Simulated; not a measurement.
# BrO, PBE: a self-consistent calculation at fixed positions

Program: an electronic-structure code (development build), plane waves with its own PAW datasets. The system is an isolated atom, molecule or cluster in a periodic box.

## Input

Lengths are in Å, energies in eV and positions fractional. Keys for the starting density, mixing and convergence are left out.

```yaml
crystal:
  lattice:
    - [10.286613, 0.0, 0.0]
    - [0.0, 10.286613, 0.0]
    - [0.0, 0.0, 10.286613]
  atoms:
    - { symbol: Br, position: [0.5, 0.5, 0.413093956], spin: 0.5 }
    - { symbol: O, position: [0.5, 0.5, 0.586906044], spin: 0.5 }
kpoints:
  mp_grid: { grid: [1, 1, 1], shift: [0.0, 0.0, 0.0] }
magnetization:
  spin_polarized: true
scf:
  occupations: { method: fermi_dirac, width: 0.0588 }
hamiltonian:
  pseudopotentials: { kind: paw }
  xc: pbe
basis:
  ecutwfc: 420
```

## Result

- Free energy: -3346.8772 eV per cell, -1673.4386 eV per atom (its zero depends on the PAW datasets)
- Energy extrapolated to zero smearing: -3346.8529 eV per cell
- Valence electrons: 13
- k-points at the start of the run: 1 (the crystal's symmetry wasn't imposed)
- Spin: collinear
- Total spin moment of the cell: about 1.0 μB

Electrons near each atom are the smooth valence density's integral over a sphere (radii in Å: Br 1.40, O 0.95). The spheres may overlap, only waves up to 11 Å⁻¹ are summed, and the values aren't ionic charges. The spin moments are the program's own, from other spheres that don't overlap.

| Atom | Electrons | Spin moment, μB |
|---|---|---|
| Br 1 | 6.20 | 0.10 |
| O 2 | 5.40 | 0.54 |

Long-wave Fourier components of the smooth valence density, as its integral over the cell times exp(-iG·r), in electrons:

| h k l | d, Å | Re | Im |
|---|---|---|---|
| 0 0 1 | 10.287 | -10.5 | -0.14 |
| 0 1 0 | 10.287 | -12.3 | 0.00 |
| 1 0 0 | 10.287 | -12.2 | 0.00 |
| 0 1 1 | 7.274 | 9.95 | -0.01 |
| 0 1 -1 | 7.274 | 9.95 | 0.01 |
| 1 0 1 | 7.274 | 9.93 | -0.01 |
| 1 0 -1 | 7.274 | 9.93 | 0.01 |
| 1 1 0 | 7.274 | 11.5 | 0.00 |
| 1 -1 0 | 7.274 | 11.6 | 0.00 |
| 1 1 1 | 5.939 | -9.38 | 0.15 |
| 1 1 -1 | 5.939 | -9.38 | -0.15 |
| 1 -1 1 | 5.939 | -9.41 | 0.14 |
| 1 -1 -1 | 5.939 | -9.41 | -0.14 |
| 0 0 2 | 5.143 | 4.80 | -0.35 |

This state isn't known to be the ground state.
